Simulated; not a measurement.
# BiSiCu2Se4, a composed functional: a self-consistent calculation at fixed positions

Program: an electronic-structure code (development build), plane waves with its own PAW datasets. The cell is a known structure type with other elements put in, then strained and with its atoms displaced. It was generated, and needn't be a real material.

## Input

Lengths are in Å, energies in eV and positions fractional. Keys for the starting density, mixing and convergence are left out.

```yaml
crystal:
  lattice:
    - [0.020974, 5.759039, -0.054028]
    - [5.605898, 0.020974, -0.032722]
    - [2.845497, 2.942942, -5.546306]
  atoms:
    - { symbol: Bi, position: [0.021894, 0.040051, 0.012399] }
    - { symbol: Si, position: [0.484436, 0.485618, 0.014008] }
    - { symbol: Cu, position: [0.744951, 0.239922, 0.550076] }
    - { symbol: Cu, position: [0.262844, 0.747037, 0.481263] }
    - { symbol: Se, position: [0.426703, 0.411401, 0.701512] }
    - { symbol: Se, position: [0.621427, 0.161691, 0.20902] }
    - { symbol: Se, position: [0.839717, 0.895621, 0.71623] }
    - { symbol: Se, position: [0.119387, 0.5834, 0.230164] }
kpoints:
  mp_grid: { grid: [2, 2, 2], shift: [0, 0, 0] }
magnetization:
  spin_polarized: false
scf:
  occupations: { method: fermi_dirac }
hamiltonian:
  pseudopotentials: { kind: paw }
  xc:
    exchange: pbe
    correlation: pbe
    exx: { coeff: 0.365, omega: 0.14 }
basis:
  ecutwfc: 420
```

## Result

The hybrid ran on the mesh above. Its free energy and density were then corrected to a 4×4×3 mesh, by adding the change that a PBE run showed between the two meshes.

- Free energy: -48169.6739 eV per cell, -6021.2092 eV per atom (its zero depends on the PAW datasets)
- Valence electrons: 121
- k-points at the start of the run: 8
- Spin: not polarised

Electrons near each atom are the smooth valence density's integral over a sphere (radii in Å: Bi 1.40, Si 1.40, Cu 1.40, Se 1.40). The spheres may overlap, only waves up to 11 Å⁻¹ are summed, and the values aren't ionic charges.

| Atom | Electrons |
|---|---|
| Bi 1 | 13.06 |
| Si 2 | 3.64 |
| Cu 3 | 19.34 |
| Cu 4 | 18.44 |
| Se 5 | 15.44 |
| Se 6 | 15.46 |
| Se 7 | 15.43 |
| Se 8 | 15.36 |

Long-wave Fourier components of the smooth valence density, as its integral over the cell times exp(-iG·r), in electrons:

| h k l | d, Å | Re | Im |
|---|---|---|---|
| 0 0 1 | 5.502 | -21.1 | 1.85 |
| 1 0 1 | 5.142 | -1.42 | -6.14 |
| 1 0 0 | 5.063 | 2.27 | 3.85 |
| 0 1 1 | 5.018 | 10.8 | -1.45 |
| 0 1 0 | 4.972 | 4.13 | -6.67 |
| 1 1 1 | 4.031 | -21.4 | 3.40 |
| 1 -1 0 | 4.002 | -20.7 | 6.11 |
| 1 1 2 | 3.286 | 52.4 | -51.8 |
| 1 -1 1 | 3.244 | 26.1 | 37.5 |
| 1 -1 -1 | 3.229 | 31.9 | -41.3 |
| 1 1 0 | 3.219 | 43.0 | 40.7 |
| 1 0 2 | 3.120 | 22.3 | -3.27 |
| 0 1 2 | 3.086 | -5.19 | 1.56 |
| 1 0 -1 | 3.067 | 20.3 | 4.47 |

This state isn't known to be the ground state.
